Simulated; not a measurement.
# S4La2K2Zn, HSE06: a self-consistent calculation at fixed positions

Program: an electronic-structure code (development build), plane waves with its own PAW datasets. The cell is a crystal's, with a point defect. It was generated, and needn't be a real material.

## Input

Lengths are in Å, energies in eV and positions fractional. Keys for the starting density, mixing and convergence are left out.

```yaml
crystal:
  lattice:
    - [6.326306, 3.662886, -0.026197]
    - [-2.108071, 3.661678, -0.010522]
    - [2.095336, 1.192384, 7.280915]
  atoms:
    - { symbol: S, position: [0.264544, 0.492064, 0.704017] }
    - { symbol: S, position: [0.788135, 0.99987, 0.690684] }
    - { symbol: S, position: [0.239417, 0.030279, 0.283122] }
    - { symbol: S, position: [0.738697, 0.490032, 0.291924] }
    - { symbol: La, position: [0.997803, 0.555391, 0.501637] }
    - { symbol: La, position: [0.50664, 0.988624, 0.480894] }
    - { symbol: K, position: [0.017726, 0.004988, 0.017466] }
    - { symbol: K, position: [0.510936, 0.490863, 0.005438] }
    - { symbol: Zn, position: [0.383719, 0.037905, 0.859282] }
kpoints:
  mp_grid: { grid: [2, 3, 2], shift: [0, 0, 0] }
magnetization:
  spin_polarized: false
scf:
  occupations: { method: fermi_dirac }
hamiltonian:
  pseudopotentials: { kind: paw }
  xc: hse06
basis:
  ecutwfc: 420
```

## Result

The hybrid ran on the mesh above. Its free energy and density were then corrected to a 3×4×3 mesh, by adding the change that a PBE run showed between the two meshes.

- Free energy: -22528.1406 eV per cell, -2503.1267 eV per atom (its zero depends on the PAW datasets)
- Valence electrons: 76
- k-points at the start of the run: 8
- Spin: not polarised

Electrons near each atom are the smooth valence density's integral over a sphere (radii in Å: S 1.32, La 1.40, K 1.40, Zn 1.40). The spheres may overlap, only waves up to 11 Å⁻¹ are summed, and the values aren't ionic charges.

| Atom | Electrons |
|---|---|
| S 1 | 5.42 |
| S 2 | 5.46 |
| S 3 | 5.41 |
| S 4 | 5.44 |
| La 5 | 8.22 |
| La 6 | 8.21 |
| K 7 | 7.93 |
| K 8 | 7.95 |
| Zn 9 | 11.34 |

Long-wave Fourier components of the smooth valence density, as its integral over the cell times exp(-iG·r), in electrons:

| h k l | d, Å | Re | Im |
|---|---|---|---|
| 0 0 1 | 7.289 | -0.99 | 6.24 |
| 1 0 0 | 6.948 | -7.55 | -7.41 |
| 1 0 1 | 6.057 | 0.16 | -11.0 |
| 1 0 -1 | 4.393 | -10.4 | -0.58 |
| 0 1 0 | 4.225 | 10.0 | -1.52 |
| 1 0 2 | 3.741 | 7.09 | -7.75 |
| 0 1 -1 | 3.663 | 4.46 | -9.72 |
| 0 1 1 | 3.648 | 6.31 | 2.04 |
| 0 0 2 | 3.645 | 8.26 | 7.47 |
| 1 1 0 | 3.616 | -5.67 | -3.90 |
| 1 -1 0 | 3.604 | -1.39 | -10.2 |
| 2 0 1 | 3.601 | -4.89 | 3.56 |
| 2 0 0 | 3.474 | 9.13 | 8.07 |
| 1 -1 1 | 3.466 | 9.96 | -9.28 |

This state isn't known to be the ground state.
